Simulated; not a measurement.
# BaAu2, r2SCAN: a self-consistent calculation at fixed positions

Program: an electronic-structure code (development build), plane waves with its own PAW datasets. The cell matches entry 1510358 of the Crystallography Open Database, at 0.976 times its volume per atom.

## Input

Lengths are in Å, energies in eV and positions fractional. Keys for the starting density, mixing and convergence are left out.

```yaml
crystal:
  lattice:
    - [4.76571852, 0.0, 0.0]
    - [-2.38285926, 4.12723724, 0.0]
    - [0.0, 0.0, 4.08617706]
  atoms:
    - { symbol: Ba, position: [0.0, 0.0, 0.0] }
    - { symbol: Au, position: [0.3333, 0.6667, 0.5] }
    - { symbol: Au, position: [0.6666, 0.3333, 0.5] }
kpoints:
  mp_grid: { grid: [4, 4, 5], shift: [0.0, 0.0, 0.0] }
magnetization:
  spin_polarized: false
scf:
  occupations: { method: fermi_dirac }
  lower_state_search: "off"
hamiltonian:
  pseudopotentials: { kind: paw }
  xc: r2scan
basis:
  ecutwfc: 500
```

## Result

- Free energy: -32293.8536 eV per cell, -10764.6179 eV per atom (its zero depends on the PAW datasets)
- Energy extrapolated to zero smearing: -32293.8379 eV per cell
- Valence electrons: 48
- k-points at the start of the run: 21
- Spin: not polarised

Electrons near each atom are the smooth valence density's integral over a sphere (radii in Å: Ba 1.40, Au 1.40). The spheres may overlap, only waves up to 11 Å⁻¹ are summed, and the values aren't ionic charges.

| Atom | Electrons |
|---|---|
| Ba 1 | 7.37 |
| Au 2 | 17.92 |
| Au 3 | 17.92 |

Long-wave Fourier components of the smooth valence density, as its integral over the cell times exp(-iG·r), in electrons:

| h k l | d, Å | Re | Im |
|---|---|---|---|
| 0 1 0 | 4.127 | -9.26 | 0.00 |
| 1 0 0 | 4.127 | -9.27 | 0.00 |
| 1 -1 0 | 4.127 | -9.27 | 0.00 |
| 0 0 1 | 4.086 | -23.8 | 0.00 |
| 0 1 1 | 2.904 | 14.6 | 0.00 |
| 0 1 -1 | 2.904 | 14.6 | 0.00 |
| 1 0 1 | 2.904 | 14.6 | 0.00 |
| 1 0 -1 | 2.904 | 14.6 | 0.00 |
| 1 -1 1 | 2.904 | 14.6 | 0.00 |
| 1 -1 -1 | 2.904 | 14.6 | 0.00 |
| 1 1 0 | 2.383 | 20.3 | 0.01 |
| 1 -2 0 | 2.383 | 20.3 | 0.01 |
| 2 -1 0 | 2.383 | 20.3 | 0.01 |
| 0 2 0 | 2.064 | -6.37 | 0.00 |

This state isn't known to be the ground state.
